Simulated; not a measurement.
# BaSnAg2Se4, r2SCAN: a self-consistent calculation at fixed positions

Program: an electronic-structure code (development build), plane waves with its own PAW datasets. The cell matches entry 4000566 of the Crystallography Open Database, at 0.978 times its volume per atom.

## Input

Lengths are in Å, energies in eV and positions fractional. Keys for the starting density, mixing and convergence are left out.

```yaml
crystal:
  lattice:
    - [-3.530932, 3.721487, 4.137384]
    - [3.530932, -3.721487, 4.137384]
    - [3.530932, 3.721487, -4.137384]
  atoms:
    - { symbol: Ba, position: [0.0, 0.0, 0.0] }
    - { symbol: Sn, position: [0.5, 0.5, 0.0] }
    - { symbol: Ag, position: [0.69269, 0.19269, 0.5] }
    - { symbol: Ag, position: [0.30731, 0.80731, 0.5] }
    - { symbol: Se, position: [0.52386, 0.53313, 0.40103] }
    - { symbol: Se, position: [0.1321, 0.12283, 0.59897] }
    - { symbol: Se, position: [0.47614, 0.87717, 0.00927] }
    - { symbol: Se, position: [0.8679, 0.46687, 0.99073] }
kpoints:
  mp_grid: { grid: [3, 4, 4], shift: [0.5, 0.5, 0.0] }
magnetization:
  spin_polarized: false
scf:
  occupations: { method: fermi_dirac }
  lower_state_search: "off"
hamiltonian:
  pseudopotentials: { kind: paw }
  xc: r2scan
basis:
  ecutwfc: 500
```

## Result

- Free energy: -49130.4106 eV per cell, -6141.3013 eV per atom (its zero depends on the PAW datasets)
- Energy extrapolated to zero smearing: -49130.4101 eV per cell
- Valence electrons: 126
- k-points at the start of the run: 24
- Spin: not polarised

Electrons near each atom are the smooth valence density's integral over a sphere (radii in Å: Ba 1.40, Sn 1.40, Ag 1.40, Se 1.40). The spheres may overlap, only waves up to 11 Å⁻¹ are summed, and the values aren't ionic charges.

| Atom | Electrons |
|---|---|
| Ba 1 | 7.30 |
| Sn 2 | 12.38 |
| Ag 3 | 18.04 |
| Ag 4 | 18.04 |
| Se 5 | 15.14 |
| Se 6 | 15.14 |
| Se 7 | 15.14 |
| Se 8 | 15.14 |

Long-wave Fourier components of the smooth valence density, as its integral over the cell times exp(-iG·r), in electrons:

| h k l | d, Å | Re | Im |
|---|---|---|---|
| 0 1 -1 | 5.534 | -25.2 | 0.00 |
| 1 0 0 | 5.534 | -25.2 | 0.00 |
| 0 1 0 | 5.372 | -0.32 | 0.00 |
| 1 0 -1 | 5.372 | -0.32 | 0.00 |
| 0 0 1 | 5.123 | -9.88 | 0.00 |
| 1 -1 0 | 5.123 | -9.88 | 0.00 |
| 1 1 -1 | 4.137 | -36.0 | 0.00 |
| 1 -1 1 | 3.721 | 4.65 | 0.00 |
| 1 -1 -1 | 3.531 | 0.94 | 0.00 |
| 0 2 -1 | 3.219 | 29.9 | 34.4 |
| 1 1 0 | 3.219 | 29.9 | -34.4 |
| 1 1 -2 | 3.219 | 29.9 | -34.4 |
| 2 0 -1 | 3.219 | 29.9 | 34.4 |
| 0 1 -2 | 3.059 | 8.86 | 23.7 |

This state isn't known to be the ground state.
